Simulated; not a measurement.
# Ba4Fe4Al2, r2SCAN: a self-consistent calculation at fixed positions

Program: an electronic-structure code (development build), plane waves with its own PAW datasets. The cell is a known structure type with other elements put in, then strained and with its atoms displaced. It was generated, and needn't be a real material.

## Input

Lengths are in Å, energies in eV and positions fractional. Keys for the starting density, mixing and convergence are left out.

```yaml
crystal:
  lattice:
    - [-5.180827, 0.034807, 3.011313]
    - [5.212092, -0.024345, 3.065189]
    - [-0.02862, 7.827296, 3.051737]
  atoms:
    - { symbol: Ba, position: [0.29317, 0.640652, 0.099386] }
    - { symbol: Ba, position: [0.749707, 0.414672, 0.907228] }
    - { symbol: Ba, position: [0.38551, 0.552663, 0.603405] }
    - { symbol: Ba, position: [0.160982, 0.99267, 0.397581] }
    - { symbol: Fe, position: [0.73759, 0.072349, 0.235902] }
    - { symbol: Fe, position: [0.309074, 0.975812, 0.753848] }
    - { symbol: Fe, position: [0.791889, 0.990749, 0.743662] }
    - { symbol: Fe, position: [0.740885, 0.56079, 0.254865] }
    - { symbol: Al, position: [0.990518, 0.99804, 0.007805] }
    - { symbol: Al, position: [0.738389, 0.243683, 0.49903] }
kpoints:
  mp_grid: { grid: [4, 4, 3], shift: [0.0, 0.0, 0.0] }
magnetization:
  spin_polarized: false
scf:
  occupations: { method: fermi_dirac }
  lower_state_search: "off"
hamiltonian:
  pseudopotentials: { kind: paw }
  xc: r2scan
basis:
  ecutwfc: 500
```

## Result

- Free energy: -42873.4315 eV per cell, -4287.3431 eV per atom (its zero depends on the PAW datasets)
- Energy extrapolated to zero smearing: -42873.1212 eV per cell
- Valence electrons: 110
- k-points at the start of the run: 26
- Spin: not polarised

Electrons near each atom are the smooth valence density's integral over a sphere (radii in Å: Ba 1.40, Fe 1.40, Al 1.40). The spheres may overlap, only waves up to 11 Å⁻¹ are summed, and the values aren't ionic charges.

| Atom | Electrons |
|---|---|
| Ba 1 | 7.46 |
| Ba 2 | 7.46 |
| Ba 3 | 7.44 |
| Ba 4 | 7.45 |
| Fe 5 | 15.50 |
| Fe 6 | 15.46 |
| Fe 7 | 15.44 |
| Fe 8 | 15.49 |
| Al 9 | 2.14 |
| Al 10 | 2.17 |

Long-wave Fourier components of the smooth valence density, as its integral over the cell times exp(-iG·r), in electrons:

| h k l | d, Å | Re | Im |
|---|---|---|---|
| 0 0 1 | 7.822 | 1.06 | -0.34 |
| 1 -1 0 | 5.196 | -4.46 | 0.27 |
| 0 1 0 | 4.998 | 20.2 | 4.40 |
| 0 1 1 | 4.989 | -5.53 | 20.7 |
| 1 0 1 | 4.966 | 21.1 | 2.79 |
| 1 0 0 | 4.940 | -4.88 | 21.1 |
| 1 -1 1 | 4.351 | -10.2 | -0.66 |
| 1 -1 -1 | 4.306 | -5.63 | 1.58 |
| 0 0 2 | 3.911 | -43.3 | -2.24 |
| 0 1 -1 | 3.711 | -3.11 | -19.7 |
| 1 0 2 | 3.706 | -1.51 | -19.6 |
| 0 1 2 | 3.701 | -20.5 | 2.44 |
| 1 0 -1 | 3.674 | -18.6 | 7.48 |
| 1 -1 2 | 3.142 | 18.6 | 0.35 |

This state isn't known to be the ground state.
